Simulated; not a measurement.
# Cu2TeLu, PBE: a self-consistent calculation at fixed positions

Program: an electronic-structure code (development build), plane waves with its own PAW datasets. The cell is a known structure type with other elements put in, then strained and with its atoms displaced. It was generated, and needn't be a real material.

## Input

Lengths are in Å, energies in eV and positions fractional. Keys for the starting density, mixing and convergence are left out.

```yaml
crystal:
  lattice:
    - [0.079165, 3.468691, 3.253173]
    - [3.36635, -0.048165, 3.380503]
    - [3.384951, 3.614622, -0.066767]
  atoms:
    - { symbol: Cu, position: [0.296992, 0.244762, 0.193101] }
    - { symbol: Cu, position: [0.818457, 0.714588, 0.738608] }
    - { symbol: Te, position: [0.032047, 0.965414, 0.023112] }
    - { symbol: Lu, position: [0.511776, 0.57346, 0.465458] }
kpoints:
  mp_grid: { grid: [5, 5, 5], shift: [0.5, 0.0, 0.0] }
magnetization:
  spin_polarized: false
scf:
  occupations: { method: fermi_dirac }
  lower_state_search: "off"
hamiltonian:
  pseudopotentials: { kind: paw }
  xc: pbe
basis:
  ecutwfc: 420
```

## Result

- Free energy: -34962.7221 eV per cell, -8740.6805 eV per atom (its zero depends on the PAW datasets)
- Energy extrapolated to zero smearing: -34962.6893 eV per cell
- Valence electrons: 79
- k-points at the start of the run: 63
- Spin: not polarised

Electrons near each atom are the smooth valence density's integral over a sphere (radii in Å: Cu 1.40, Te 1.40, Lu 1.40). The spheres may overlap, only waves up to 11 Å⁻¹ are summed, and the values aren't ionic charges.

| Atom | Electrons |
|---|---|
| Cu 1 | 18.45 |
| Cu 2 | 18.45 |
| Te 3 | 14.05 |
| Lu 4 | 22.90 |

Long-wave Fourier components of the smooth valence density, as its integral over the cell times exp(-iG·r), in electrons:

| h k l | d, Å | Re | Im |
|---|---|---|---|
| 0 0 1 | 4.022 | -3.37 | -4.94 |
| 0 1 0 | 3.999 | -9.44 | 10.9 |
| 1 1 1 | 3.928 | -11.0 | 4.77 |
| 1 0 0 | 3.807 | -6.27 | -1.59 |
| 1 0 1 | 3.560 | -1.61 | 3.62 |
| 1 1 0 | 3.346 | -3.85 | -2.07 |
| 0 1 1 | 3.335 | -0.89 | -13.9 |
| 0 1 -1 | 2.510 | 44.9 | -9.01 |
| 1 1 2 | 2.470 | 47.4 | 1.28 |
| 1 -1 0 | 2.399 | 42.9 | -9.49 |
| 1 2 1 | 2.385 | 43.4 | -6.92 |
| 2 1 1 | 2.372 | 43.8 | -17.4 |
| 1 0 -1 | 2.339 | 42.3 | -18.4 |
| 1 0 2 | 2.170 | -15.2 | -8.48 |

This state isn't known to be the ground state.
